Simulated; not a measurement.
# C2Au2, BLYP: a self-consistent calculation at fixed positions

Program: an electronic-structure code (development build), plane waves with its own PAW datasets. The cell is a known structure type with other elements put in, then strained and with its atoms displaced. It was generated, and needn't be a real material.

## Input

Lengths are in Å, energies in eV and positions fractional. Keys for the starting density, mixing and convergence are left out.

```yaml
crystal:
  lattice:
    - [2.776543, 0.028214, -0.004046]
    - [-1.363837, 2.370655, 0.012509]
    - [-1.392311, 0.817283, 8.283949]
  atoms:
    - { symbol: C, position: [0.382777, 0.598211, 0.129108] }
    - { symbol: C, position: [0.602829, 0.356184, 0.864661] }
    - { symbol: Au, position: [0.876215, 0.11646, 0.663537] }
    - { symbol: Au, position: [0.152897, 0.901444, 0.386911] }
kpoints:
  mp_grid: { grid: [7, 7, 2], shift: [0.0, 0.5, 0.5] }
magnetization:
  spin_polarized: false
scf:
  occupations: { method: fermi_dirac, width: 0.0422 }
  lower_state_search: "off"
hamiltonian:
  pseudopotentials: { kind: paw }
  xc: blyp
basis:
  ecutwfc: 420
```

## Result

- Free energy: -26844.2728 eV per cell, -6711.0682 eV per atom (its zero depends on the PAW datasets)
- Energy extrapolated to zero smearing: -26844.2679 eV per cell
- Valence electrons: 46
- k-points at the start of the run: 49
- Spin: not polarised

Electrons near each atom are the smooth valence density's integral over a sphere (radii in Å: C 1.06, Au 1.40). The spheres may overlap, only waves up to 11 Å⁻¹ are summed, and the values aren't ionic charges.

| Atom | Electrons |
|---|---|
| C 1 | 2.99 |
| C 2 | 3.22 |
| Au 3 | 18.19 |
| Au 4 | 18.03 |

Long-wave Fourier components of the smooth valence density, as its integral over the cell times exp(-iG·r), in electrons:

| h k l | d, Å | Re | Im |
|---|---|---|---|
| 0 0 1 | 8.278 | -17.5 | 3.68 |
| 0 0 2 | 4.139 | -4.99 | 1.54 |
| 0 0 3 | 2.759 | 13.4 | -8.68 |
| 1 0 0 | 2.410 | 9.50 | -1.18 |
| 1 0 -1 | 2.375 | 2.88 | 0.28 |
| 0 1 0 | 2.371 | 12.0 | -1.15 |
| 1 -1 -1 | 2.369 | 11.5 | 1.86 |
| 0 1 1 | 2.345 | -0.41 | 0.03 |
| 1 -1 0 | 2.333 | 0.80 | -0.13 |
| 1 0 1 | 2.257 | -19.2 | 4.05 |
| 1 -1 -2 | 2.226 | -18.5 | -4.26 |
| 0 1 -1 | 2.219 | -18.9 | -2.00 |
| 1 0 -2 | 2.175 | -11.7 | -3.07 |
| 0 1 2 | 2.157 | -9.17 | 4.67 |

This state isn't known to be the ground state.
